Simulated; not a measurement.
# O7Ge2Hg4, r2SCAN: a self-consistent calculation at fixed positions

Program: an electronic-structure code (development build), plane waves with its own PAW datasets. The cell is a crystal's, with a point defect. It was generated, and needn't be a real material.

## Input

Lengths are in Å, energies in eV and positions fractional. Keys for the starting density, mixing and convergence are left out.

```yaml
crystal:
  lattice:
    - [-3.247828, 5.330144, -0.079474]
    - [3.315824, -0.043769, 5.883539]
    - [3.451318, 5.456951, -0.118281]
  atoms:
    - { symbol: O, position: [0.286062, 0.084656, 0.178114] }
    - { symbol: O, position: [0.787262, 0.084708, 0.244408] }
    - { symbol: O, position: [0.245232, 0.406535, 0.791709] }
    - { symbol: O, position: [0.17491, 0.412681, 0.286184] }
    - { symbol: O, position: [0.70899, 0.89982, 0.831227] }
    - { symbol: O, position: [0.21232, 0.923773, 0.75925] }
    - { symbol: O, position: [0.816446, 0.585822, 0.721684] }
    - { symbol: Ge, position: [0.11726, 0.243014, 0.124681] }
    - { symbol: Ge, position: [0.865076, 0.750025, 0.870097] }
    - { symbol: Hg, position: [0.460105, 0.255996, 0.444065] }
    - { symbol: Hg, position: [0.796846, 0.244861, 0.804995] }
    - { symbol: Hg, position: [0.556138, 0.761305, 0.549155] }
    - { symbol: Hg, position: [0.193135, 0.753484, 0.205622] }
kpoints:
  mp_grid: { grid: [4, 3, 4], shift: [0.0, 0.5, 0.0] }
magnetization:
  spin_polarized: false
scf:
  occupations: { method: fermi_dirac }
  lower_state_search: "off"
hamiltonian:
  pseudopotentials: { kind: paw }
  xc: r2scan
basis:
  ecutwfc: 500
```

## Result

- Free energy: -67888.8479 eV per cell, -5222.2191 eV per atom (its zero depends on the PAW datasets)
- Energy extrapolated to zero smearing: -67888.8410 eV per cell
- Valence electrons: 150
- k-points at the start of the run: 26
- Spin: not polarised

Electrons near each atom are the smooth valence density's integral over a sphere (radii in Å: O 0.95, Ge 1.40, Hg 1.40). The spheres may overlap, only waves up to 11 Å⁻¹ are summed, and the values aren't ionic charges.

| Atom | Electrons |
|---|---|
| O 1 | 5.71 |
| O 2 | 5.74 |
| O 3 | 5.64 |
| O 4 | 5.65 |
| O 5 | 5.81 |
| O 6 | 5.63 |
| O 7 | 5.75 |
| Ge 8 | 14.73 |
| Ge 9 | 14.76 |
| Hg 10 | 18.41 |
| Hg 11 | 18.36 |
| Hg 12 | 18.43 |
| Hg 13 | 18.46 |

Long-wave Fourier components of the smooth valence density, as its integral over the cell times exp(-iG·r), in electrons:

| h k l | d, Å | Re | Im |
|---|---|---|---|
| 0 1 0 | 5.900 | 6.87 | -3.02 |
| 1 0 1 | 5.388 | -5.54 | -1.97 |
| 0 0 1 | 5.254 | -0.07 | 4.47 |
| 0 1 1 | 5.137 | -3.83 | -5.99 |
| 1 -1 0 | 5.074 | 0.08 | 4.11 |
| 1 0 0 | 5.035 | 0.21 | -2.50 |
| 1 -1 1 | 4.052 | -5.30 | 5.12 |
| 1 1 1 | 3.909 | 14.2 | -5.89 |
| 1 -1 -1 | 3.348 | -2.09 | -2.16 |
| 0 1 -1 | 3.296 | 13.8 | 2.42 |
| 1 -2 0 | 3.233 | -6.71 | -1.84 |
| 0 2 1 | 3.210 | -6.48 | -0.10 |
| 1 1 0 | 3.202 | -7.76 | 3.70 |
| 1 0 2 | 3.133 | -55.3 | 3.95 |

This state isn't known to be the ground state.
